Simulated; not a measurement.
# F6Mn2K2, a composed functional: a self-consistent calculation at fixed positions

Program: an electronic-structure code (development build), plane waves with its own PAW datasets. The cell is a known structure type with other elements put in, at an estimated volume. It was generated, and needn't be a real material.

## Input

Lengths are in Å, energies in eV and positions fractional. Keys for the starting density, mixing and convergence are left out.

```yaml
crystal:
  lattice:
    - [-0.377938, 5.866532, 0.0]
    - [5.869877, 0.0, 0.0]
    - [2.745969, 2.933266, -4.31971]
  atoms:
    - { symbol: F, position: [0.202, 0.239, 0.0] }
    - { symbol: F, position: [0.798, 0.761, 0.0] }
    - { symbol: F, position: [0.7305, 0.2305, 0.539] }
    - { symbol: F, position: [0.2695, 0.7695, 0.461] }
    - { symbol: F, position: [0.72, 0.278, 0.0] }
    - { symbol: F, position: [0.28, 0.722, 0.0] }
    - { symbol: Mn, position: [0.0, 0.5, 0.0], spin: 4.5 }
    - { symbol: K, position: [0.2516, 0.2516, 0.4968] }
    - { symbol: K, position: [0.7484, 0.7484, 0.5032] }
    - { symbol: Mn, position: [0.5, 0.0, 0.0], spin: -4.5 }
kpoints:
  mp_grid: { grid: [4, 4, 4], shift: [0.5, 0.5, 0.0] }
magnetization:
  spin_polarized: true
scf:
  occupations: { method: cold, width: 0.1763 }
hamiltonian:
  pseudopotentials: { kind: paw }
  xc: { exchange: { b88: 0.34, slater: 0.66 }, correlation: pbe }
basis:
  ecutwfc: 420
```

## Result

- Free energy: -15453.4331 eV per cell, -1545.3433 eV per atom (its zero depends on the PAW datasets)
- Energy extrapolated to zero smearing: -15453.4331 eV per cell
- Valence electrons: 90
- k-points at the start of the run: 32 (the crystal's symmetry wasn't imposed)
- Spin: collinear
- Total spin moment of the cell: about 0.0 μB

Electrons near each atom are the smooth valence density's integral over a sphere (radii in Å: F 0.96, Mn 1.40, K 1.40). The spheres may overlap, only waves up to 11 Å⁻¹ are summed, and the values aren't ionic charges. The spin moments are the program's own, from other spheres that don't overlap.

| Atom | Electrons | Spin moment, μB |
|---|---|---|
| F 1 | 6.68 | 0.02 |
| F 2 | 6.68 | 0.02 |
| F 3 | 6.68 | -0.02 |
| F 4 | 6.68 | -0.02 |
| F 5 | 6.70 | 0.00 |
| F 6 | 6.70 | 0.00 |
| Mn 7 | 14.37 | 3.94 |
| K 8 | 7.81 | 0.00 |
| K 9 | 7.81 | 0.00 |
| Mn 10 | 14.42 | -3.93 |

Long-wave Fourier components of the smooth valence density, as the integral over the cell of the density times exp(-iG·r), in electrons:

| h k l | d, Å | Re | Im |
|---|---|---|---|
| 1 0 0 | 4.853 | -0.30 | 0.00 |
| 1 0 1 | 4.853 | -0.30 | 0.00 |
| 0 1 0 | 4.848 | 0.08 | 0.00 |
| 0 1 1 | 4.848 | 0.08 | 0.00 |
| 0 0 1 | 4.320 | 24.2 | 0.00 |
| 1 -1 0 | 4.285 | -23.3 | 0.00 |
| 1 1 1 | 4.018 | -22.7 | 0.00 |
| 1 -1 1 | 3.042 | -19.8 | 0.00 |
| 1 -1 -1 | 3.042 | -19.8 | 0.00 |
| 1 1 0 | 2.942 | -19.0 | 0.00 |
| 1 1 2 | 2.942 | -19.0 | 0.00 |
| 2 0 1 | 2.933 | 22.1 | 0.00 |
| 0 2 1 | 2.929 | 20.1 | 0.00 |
| 1 0 2 | 2.585 | 4.98 | 0.00 |

This state isn't known to be the ground state.
